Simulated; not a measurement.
# Nb5Ag4P4, a composed functional: a self-consistent calculation at fixed positions

Program: an electronic-structure code (development build), plane waves with its own PAW datasets. The cell is a known structure type with other elements put in, at an estimated volume. It was generated, and needn't be a real material.

## Input

Lengths are in Å, energies in eV and positions fractional. Keys for the starting density, mixing and convergence are left out.

```yaml
crystal:
  lattice:
    - [0.0, 0.0, 3.79006793]
    - [5.36952268, -5.36952268, 1.89503346]
    - [5.36952268, 5.36952268, -1.89503346]
  atoms:
    - { symbol: Nb, position: [0.0, 0.0, 0.0] }
    - { symbol: Nb, position: [0.37722, 0.93317, 0.68761] }
    - { symbol: Nb, position: [0.31039, 0.31239, 0.93317] }
    - { symbol: Nb, position: [0.62278, 0.06683, 0.31239] }
    - { symbol: Nb, position: [0.68961, 0.68761, 0.06683] }
    - { symbol: Ag, position: [0.11385, 0.2915, 0.5192] }
    - { symbol: Ag, position: [0.40535, 0.4808, 0.2915] }
    - { symbol: Ag, position: [0.88615, 0.7085, 0.4808] }
    - { symbol: Ag, position: [0.59465, 0.5192, 0.7085] }
    - { symbol: P, position: [0.2434, 0.8174, 0.3042] }
    - { symbol: P, position: [0.0608, 0.6958, 0.8174] }
    - { symbol: P, position: [0.7566, 0.1826, 0.6958] }
    - { symbol: P, position: [0.9392, 0.3042, 0.1826] }
kpoints:
  mp_grid: { grid: [5, 3, 3], shift: [0.0, 0.0, 0.0] }
magnetization:
  spin_polarized: false
scf:
  occupations: { method: fermi_dirac }
  lower_state_search: "off"
hamiltonian:
  pseudopotentials: { kind: paw }
  xc: { exchange: { b88: 0.37, rpw86: 0.63 }, correlation: vwn5 }
basis:
  ecutwfc: 420
```

## Result

- Free energy: -56987.4452 eV per cell, -4383.6496 eV per atom (its zero depends on the PAW datasets)
- Energy extrapolated to zero smearing: -56987.3225 eV per cell
- Valence electrons: 161
- k-points at the start of the run: 23
- Spin: not polarised

Electrons near each atom are the smooth valence density's integral over a sphere (radii in Å: Nb 1.40, Ag 1.40, P 1.39). The spheres may overlap, only waves up to 11 Å⁻¹ are summed, and the values aren't ionic charges.

| Atom | Electrons |
|---|---|
| Nb 1 | 11.35 |
| Nb 2 | 11.25 |
| Nb 3 | 11.25 |
| Nb 4 | 11.25 |
| Nb 5 | 11.25 |
| Ag 6 | 18.37 |
| Ag 7 | 18.37 |
| Ag 8 | 18.37 |
| Ag 9 | 18.37 |
| P 10 | 4.91 |
| P 11 | 4.91 |
| P 12 | 4.91 |
| P 13 | 4.91 |

Long-wave Fourier components of the smooth valence density, as its integral over the cell times exp(-iG·r), in electrons:

| h k l | d, Å | Re | Im |
|---|---|---|---|
| 0 0 1 | 7.594 | -19.6 | 0.00 |
| 0 1 0 | 7.594 | -19.6 | 0.00 |
| 0 1 1 | 5.370 | 10.9 | 0.00 |
| 0 1 -1 | 5.370 | 10.9 | 0.00 |
| 0 0 2 | 3.797 | 3.21 | 0.00 |
| 0 2 0 | 3.797 | 3.21 | 0.00 |
| 1 0 0 | 3.574 | -6.79 | 0.00 |
| 1 0 -1 | 3.574 | -6.79 | 0.00 |
| 1 1 0 | 3.574 | -6.79 | 0.00 |
| 1 1 -1 | 3.574 | -6.79 | 0.00 |
| 0 2 1 | 3.396 | 5.66 | 0.00 |
| 0 2 -1 | 3.396 | 14.5 | 0.00 |
| 0 1 2 | 3.396 | 14.5 | 0.00 |
| 0 1 -2 | 3.396 | 5.66 | 0.00 |

This state isn't known to be the ground state.
